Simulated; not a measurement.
# Sb4Pr2Tb4, a composed functional: a self-consistent calculation at fixed positions

Program: an electronic-structure code (development build), plane waves with its own PAW datasets. The cell is a known structure type with other elements put in, at an estimated volume. It was generated, and needn't be a real material.

## Input

Lengths are in Å, energies in eV and positions fractional. Keys for the starting density, mixing and convergence are left out.

```yaml
crystal:
  lattice:
    - [0.0, 4.750804, 0.0]
    - [6.045209, -2.375402, 0.0]
    - [-0.517339, 2.375402, -10.038548]
  atoms:
    - { symbol: Sb, position: [0.3509, 0.265, 0.5632] }
    - { symbol: Sb, position: [0.6491, 0.735, 0.4368] }
    - { symbol: Pr, position: [0.2727, 0.9178, 0.3724] }
    - { symbol: Pr, position: [0.7273, 0.0822, 0.6276] }
    - { symbol: Tb, position: [0.99825, 0.67044, 0.67394] }
    - { symbol: Tb, position: [0.00175, 0.32956, 0.32606] }
    - { symbol: Tb, position: [0.18904, 0.26976, 0.89168] }
    - { symbol: Tb, position: [0.81096, 0.73024, 0.10832] }
    - { symbol: Sb, position: [0.497, 0.8706, 0.8766] }
    - { symbol: Sb, position: [0.503, 0.1294, 0.1234] }
kpoints:
  mp_grid: { grid: [4, 3, 2], shift: [0.5, 0.0, 0.5] }
magnetization:
  spin_polarized: false
scf:
  occupations: { method: fermi_dirac }
  lower_state_search: "off"
hamiltonian:
  pseudopotentials: { kind: paw }
  xc: { exchange: { b88: 0.31, rpbe: 0.69 }, correlation: pbe }
basis:
  ecutwfc: 420
```

## Result

- Free energy: -79712.4705 eV per cell, -7971.2471 eV per atom (its zero depends on the PAW datasets)
- Energy extrapolated to zero smearing: -79710.4753 eV per cell
- Valence electrons: 162
- k-points at the start of the run: 12
- Spin: not polarised

Electrons near each atom are the smooth valence density's integral over a sphere (radii in Å: Sb 1.40, Pr 1.40, Tb 1.40). The spheres may overlap, only waves up to 11 Å⁻¹ are summed, and the values aren't ionic charges.

| Atom | Electrons |
|---|---|
| Sb 1 | 13.48 |
| Sb 2 | 13.48 |
| Pr 3 | 10.85 |
| Pr 4 | 10.85 |
| Tb 5 | 16.85 |
| Tb 6 | 16.85 |
| Tb 7 | 16.79 |
| Tb 8 | 16.79 |
| Sb 9 | 13.25 |
| Sb 10 | 13.25 |

Long-wave Fourier components of the smooth valence density, as its integral over the cell times exp(-iG·r), in electrons:

| h k l | d, Å | Re | Im |
|---|---|---|---|
| 0 0 1 | 10.039 | -11.2 | 0.00 |
| 0 1 0 | 6.037 | 13.6 | 0.00 |
| 0 1 -1 | 5.295 | 7.57 | 0.00 |
| 0 1 1 | 5.060 | 5.34 | 0.00 |
| 0 0 2 | 5.019 | 5.53 | 0.00 |
| 1 0 0 | 4.335 | 1.24 | 0.00 |
| 1 -1 1 | 4.335 | 1.24 | 0.00 |
| 1 0 1 | 4.301 | 4.95 | 0.00 |
| 1 -1 0 | 4.301 | 4.95 | 0.00 |
| 0 1 -2 | 3.961 | -2.56 | 0.00 |
| 0 1 2 | 3.765 | 13.4 | 0.00 |
| 1 0 -1 | 3.721 | -18.4 | 0.00 |
| 1 -1 2 | 3.721 | -18.4 | 0.00 |
| 1 0 2 | 3.657 | 4.91 | 0.00 |

This state isn't known to be the ground state.
